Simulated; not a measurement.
# Pr4Pt8, PBE: a self-consistent calculation at fixed positions

Program: an electronic-structure code (development build), plane waves with its own PAW datasets. The cell matches entry 1538203 of the Crystallography Open Database, at 0.980 times its volume per atom.

## Input

Lengths are in Å, energies in eV and positions fractional. Keys for the starting density, mixing and convergence are left out.

```yaml
crystal:
  lattice:
    - [0.0, 3.82829755, 3.82829755]
    - [7.6565951, 0.0, 7.6565951]
    - [3.82829755, 3.82829755, 0.0]
  atoms:
    - { symbol: Pr, position: [0.0, 0.0, 0.0], spin: 2.0 }
    - { symbol: Pr, position: [0.0, 0.5, 0.0], spin: 2.0 }
    - { symbol: Pr, position: [0.25, 0.125, 0.25], spin: 2.0 }
    - { symbol: Pr, position: [0.25, 0.625, 0.25], spin: 2.0 }
    - { symbol: Pt, position: [0.625, 0.3125, 0.625] }
    - { symbol: Pt, position: [0.625, 0.8125, 0.625] }
    - { symbol: Pt, position: [0.125, 0.3125, 0.625] }
    - { symbol: Pt, position: [0.125, 0.8125, 0.625] }
    - { symbol: Pt, position: [0.625, 0.3125, 0.125] }
    - { symbol: Pt, position: [0.625, 0.8125, 0.125] }
    - { symbol: Pt, position: [0.625, 0.0625, 0.625] }
    - { symbol: Pt, position: [0.625, 0.5625, 0.625] }
kpoints:
  mp_grid: { grid: [4, 2, 4], shift: [0.0, 0.5, 0.0] }
magnetization:
  spin_polarized: true
scf:
  occupations: { method: fermi_dirac }
hamiltonian:
  pseudopotentials: { kind: paw }
  xc: pbe
basis:
  ecutwfc: 420
```

## Result

- Free energy: -127934.8998 eV per cell, -10661.2417 eV per atom (its zero depends on the PAW datasets)
- Energy extrapolated to zero smearing: -127934.4978 eV per cell
- Valence electrons: 196
- k-points at the start of the run: 16 (the crystal's symmetry wasn't imposed)
- Spin: collinear
- Total spin moment of the cell: about 8.6 μB

Electrons near each atom are the smooth valence density's integral over a sphere (radii in Å: Pr 1.40, Pt 1.40). The spheres may overlap, only waves up to 11 Å⁻¹ are summed, and the values aren't ionic charges. The spin moments are the program's own, from other spheres that don't overlap.

| Atom | Electrons | Spin moment, μB |
|---|---|---|
| Pr 1 | 10.55 | 2.13 |
| Pr 2 | 10.55 | 2.13 |
| Pr 3 | 10.55 | 2.13 |
| Pr 4 | 10.55 | 2.13 |
| Pt 5 | 17.15 | -0.06 |
| Pt 6 | 17.15 | -0.06 |
| Pt 7 | 17.16 | -0.06 |
| Pt 8 | 17.16 | -0.06 |
| Pt 9 | 17.15 | -0.06 |
| Pt 10 | 17.15 | -0.06 |
| Pt 11 | 17.15 | -0.07 |
| Pt 12 | 17.15 | -0.07 |

Long-wave Fourier components of the smooth valence density, as its integral over the cell times exp(-iG·r), in electrons:

| h k l | d, Å | Re | Im |
|---|---|---|---|
| 0 2 0 | 4.420 | -22.9 | 22.9 |
| 1 0 0 | 4.420 | -22.9 | 22.9 |
| 0 0 1 | 4.420 | -22.9 | 22.9 |
| 1 2 1 | 4.420 | -22.9 | -22.9 |
| 1 -2 0 | 2.707 | 18.9 | 0.00 |
| 0 2 -1 | 2.707 | 18.9 | 0.00 |
| 1 0 -1 | 2.707 | 18.9 | 0.00 |
| 1 2 2 | 2.707 | 18.9 | 0.00 |
| 1 4 1 | 2.707 | 18.9 | 0.00 |
| 2 2 1 | 2.707 | 18.9 | 0.00 |
| 1 -2 1 | 2.309 | 29.7 | -29.7 |
| 1 -2 -1 | 2.309 | 29.7 | 29.7 |
| 0 4 1 | 2.309 | 29.7 | 29.7 |
| 1 2 -1 | 2.309 | 29.7 | -29.7 |

This state isn't known to be the ground state. An open f shell has many self-consistent states, and a run often ends in a higher one.
